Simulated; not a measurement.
# S3Bi4Cl4, PBE: a self-consistent calculation at fixed positions

Program: an electronic-structure code (development build), plane waves with its own PAW datasets. The cell is a crystal's, with a point defect. It was generated, and needn't be a real material.

## Input

Lengths are in Å, energies in eV and positions fractional. Keys for the starting density, mixing and convergence are left out.

```yaml
crystal:
  lattice:
    - [7.918994, -0.17812, -0.160445]
    - [-0.09182, 4.225923, -0.085319]
    - [-0.206839, -0.213367, 10.054545]
  atoms:
    - { symbol: S, position: [0.860523, 0.275945, 0.958083] }
    - { symbol: S, position: [0.698057, 0.821173, 0.429534] }
    - { symbol: S, position: [0.242593, 0.767364, 0.028818] }
    - { symbol: Bi, position: [0.129975, 0.202891, 0.861062] }
    - { symbol: Bi, position: [0.368487, 0.720811, 0.356541] }
    - { symbol: Bi, position: [0.583552, 0.221865, 0.616957] }
    - { symbol: Bi, position: [0.865833, 0.76538, 0.131228] }
    - { symbol: Cl, position: [0.535275, 0.288891, 0.20862] }
    - { symbol: Cl, position: [0.975213, 0.771788, 0.661152] }
    - { symbol: Cl, position: [0.04018, 0.288478, 0.322736] }
    - { symbol: Cl, position: [0.468161, 0.825564, 0.816396] }
kpoints:
  mp_grid: { grid: [3, 4, 2], shift: [0.5, 0.0, 0.0] }
magnetization:
  spin_polarized: true
scf:
  occupations: { method: fermi_dirac }
hamiltonian:
  pseudopotentials: { kind: paw }
  xc: pbe
total_charge: -1
basis:
  ecutwfc: 420
```

## Result

- Free energy: -56608.5882 eV per cell, -5146.2353 eV per atom (its zero depends on the PAW datasets)
- Energy extrapolated to zero smearing: -56608.5197 eV per cell
- Valence electrons: 107
- k-points at the start of the run: 14
- Spin: collinear, with every site's spin moment under 0.01 μB

Electrons near each atom are the smooth valence density's integral over a sphere (radii in Å: S 1.32, Bi 1.40, Cl 1.28). The spheres may overlap, only waves up to 11 Å⁻¹ are summed, and the values aren't ionic charges.

| Atom | Electrons |
|---|---|
| S 1 | 5.38 |
| S 2 | 5.17 |
| S 3 | 5.15 |
| Bi 4 | 12.72 |
| Bi 5 | 12.61 |
| Bi 6 | 12.63 |
| Bi 7 | 12.59 |
| Cl 8 | 6.18 |
| Cl 9 | 6.16 |
| Cl 10 | 6.15 |
| Cl 11 | 6.17 |

Long-wave Fourier components of the smooth valence density, as its integral over the cell times exp(-iG·r), in electrons:

| h k l | d, Å | Re | Im |
|---|---|---|---|
| 0 0 1 | 10.042 | 3.14 | -3.74 |
| 1 0 0 | 7.908 | -0.62 | 0.46 |
| 1 0 -1 | 6.344 | 16.9 | -5.44 |
| 1 0 1 | 6.089 | 22.0 | -2.53 |
| 0 0 2 | 5.021 | -7.57 | 4.45 |
| 1 0 -2 | 4.322 | -22.2 | 3.88 |
| 0 1 0 | 4.220 | 6.04 | 3.69 |
| 1 0 2 | 4.160 | 27.2 | 4.86 |
| 2 0 0 | 3.954 | 12.4 | 1.17 |
| 0 1 -1 | 3.951 | -13.8 | -8.84 |
| 0 1 1 | 3.832 | 16.4 | 6.65 |
| 1 -1 0 | 3.795 | -1.15 | 1.85 |
| 2 0 -1 | 3.733 | -25.6 | 0.22 |
| 1 1 0 | 3.655 | 0.98 | 0.39 |

This state isn't known to be the ground state.
